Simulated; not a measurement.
# Sr6HgTi, a composed functional: a self-consistent calculation at fixed positions

Program: an electronic-structure code (development build), plane waves with its own PAW datasets. The cell is a known structure type with other elements put in, at an estimated volume. It was generated, and needn't be a real material.

## Input

Lengths are in Å, energies in eV and positions fractional. Keys for the starting density, mixing and convergence are left out.

```yaml
crystal:
  lattice:
    - [7.15327085, 0.0, 0.0]
    - [-3.57663542, 6.1949188, 0.0]
    - [-3.57663542, 2.06497293, 6.31249439]
  atoms:
    - { symbol: Sr, position: [0.385, 0.96, 0.21] }
    - { symbol: Sr, position: [0.04, 0.215, 0.21] }
    - { symbol: Sr, position: [0.785, 0.615, 0.21] }
    - { symbol: Sr, position: [0.615, 0.04, 0.79] }
    - { symbol: Sr, position: [0.96, 0.785, 0.79] }
    - { symbol: Sr, position: [0.215, 0.385, 0.79] }
    - { symbol: Hg, position: [0.0, 0.0, 0.0] }
    - { symbol: Ti, position: [0.5, 0.5, 0.5] }
kpoints:
  mp_grid: { grid: [3, 3, 3], shift: [0.0, 0.0, 0.0] }
magnetization:
  spin_polarized: false
scf:
  occupations: { method: fermi_dirac, width: 0.0843 }
  lower_state_search: "off"
hamiltonian:
  pseudopotentials: { kind: paw }
  xc: { exchange: { b88: 0.54, rpbe: 0.46 }, correlation: pbe }
basis:
  ecutwfc: 420
```

## Result

- Free energy: -37663.5967 eV per cell, -4707.9496 eV per atom (its zero depends on the PAW datasets)
- Energy extrapolated to zero smearing: -37663.4763 eV per cell
- Valence electrons: 92
- k-points at the start of the run: 6
- Spin: not polarised

Electrons near each atom are the smooth valence density's integral over a sphere (radii in Å: Sr 1.40, Hg 1.40, Ti 1.40). The spheres may overlap, only waves up to 11 Å⁻¹ are summed, and the values aren't ionic charges.

| Atom | Electrons |
|---|---|
| Sr 1 | 8.25 |
| Sr 2 | 8.25 |
| Sr 3 | 8.25 |
| Sr 4 | 8.25 |
| Sr 5 | 8.25 |
| Sr 6 | 8.25 |
| Hg 7 | 19.47 |
| Ti 8 | 10.58 |

Long-wave Fourier components of the smooth valence density, as its integral over the cell times exp(-iG·r), in electrons:

| h k l | d, Å | Re | Im |
|---|---|---|---|
| 0 0 1 | 6.312 | 19.3 | 0.00 |
| 1 0 0 | 5.888 | 14.0 | 0.00 |
| 0 1 0 | 5.888 | 14.0 | 0.00 |
| 1 -1 -1 | 5.888 | 14.0 | 0.00 |
| 1 0 -1 | 5.184 | 27.6 | 0.00 |
| 1 -1 0 | 5.184 | 27.6 | 0.00 |
| 0 1 1 | 5.184 | 27.6 | 0.00 |
| 0 1 -1 | 3.762 | 25.0 | 0.00 |
| 1 0 1 | 3.762 | 25.0 | 0.00 |
| 1 -1 -2 | 3.762 | 25.0 | 0.00 |
| 1 -2 -1 | 3.577 | 6.88 | 0.00 |
| 2 -1 -1 | 3.577 | 6.88 | 0.00 |
| 1 1 0 | 3.577 | 6.88 | 0.00 |
| 1 -1 1 | 3.231 | 1.60 | 0.00 |

This state isn't known to be the ground state.
